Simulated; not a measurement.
# B2Nd4, a composed functional: a self-consistent calculation at fixed positions

Program: an electronic-structure code (development build), plane waves with its own PAW datasets. The cell is a known structure type with other elements put in, at an estimated volume. It was generated, and needn't be a real material.

## Input

Lengths are in Å, energies in eV and positions fractional. Keys for the starting density, mixing and convergence are left out.

```yaml
crystal:
  lattice:
    - [0.0, 6.59860942, 0.0]
    - [6.0359368, 0.0, 0.0]
    - [3.0179689, 3.29930471, -5.34538544]
  atoms:
    - { symbol: B, position: [0.25, 0.0, 0.0] }
    - { symbol: B, position: [0.75, 0.0, 0.0] }
    - { symbol: Nd, position: [0.11, 0.319, 0.78], spin: 3.0 }
    - { symbol: Nd, position: [0.61, 0.901, 0.78], spin: 3.0 }
    - { symbol: Nd, position: [0.39, 0.099, 0.22], spin: 3.0 }
    - { symbol: Nd, position: [0.89, 0.681, 0.22], spin: 3.0 }
kpoints:
  mp_grid: { grid: [2, 2, 2], shift: [0, 0, 0] }
magnetization:
  spin_polarized: true
scf:
  occupations: { method: fermi_dirac }
hamiltonian:
  pseudopotentials: { kind: paw }
  xc:
    exchange: pbe
    correlation: pbe
    exx: { coeff: 0.247, omega: 0.261 }
basis:
  ecutwfc: 420
```

## Result

The hybrid ran on the mesh above. Its free energy and density were then corrected to a 3×4×4 mesh, by adding the change that a PBE run showed between the two meshes.

- Free energy: -29643.6978 eV per cell, -4940.6163 eV per atom (its zero depends on the PAW datasets)
- Valence electrons: 62
- k-points at the start of the run: 5
- Spin: collinear
- Total spin moment of the cell: about 13.5 μB

Electrons near each atom are the smooth valence density's integral over a sphere (radii in Å: B 1.15, Nd 1.40). The spheres may overlap, only waves up to 11 Å⁻¹ are summed, and the values aren't ionic charges. The spin moments are the program's own, from other spheres that don't overlap.

| Atom | Electrons | Spin moment, μB |
|---|---|---|
| B 1 | 2.88 | -0.01 |
| B 2 | 2.88 | -0.01 |
| Nd 3 | 11.55 | 2.98 |
| Nd 4 | 11.55 | 2.98 |
| Nd 5 | 11.55 | 2.98 |
| Nd 6 | 11.55 | 2.98 |

Long-wave Fourier components of the smooth valence density, as its integral over the cell times exp(-iG·r), in electrons:

| h k l | d, Å | Re | Im |
|---|---|---|---|
| 0 0 1 | 5.345 | 13.5 | 0.00 |
| 0 1 0 | 5.256 | 13.7 | 0.00 |
| 0 1 1 | 5.256 | 13.7 | 0.00 |
| 1 1 0 | 3.422 | -28.5 | 0.00 |
| 1 1 2 | 3.422 | 28.5 | 0.00 |
| 1 -1 1 | 3.422 | -28.5 | 0.00 |
| 1 -1 -1 | 3.422 | 28.5 | 0.00 |
| 2 0 1 | 3.299 | 25.4 | 0.00 |
| 0 1 2 | 3.069 | -0.05 | 0.00 |
| 0 1 -1 | 3.069 | -0.05 | 0.00 |
| 0 2 1 | 3.018 | -20.2 | 0.00 |
| 2 0 0 | 2.808 | 1.79 | 0.00 |
| 2 0 2 | 2.808 | 1.79 | 0.00 |
| 2 1 1 | 2.794 | 2.10 | 0.00 |

This state isn't known to be the ground state. An open f shell has many self-consistent states, and a run often ends in a higher one.
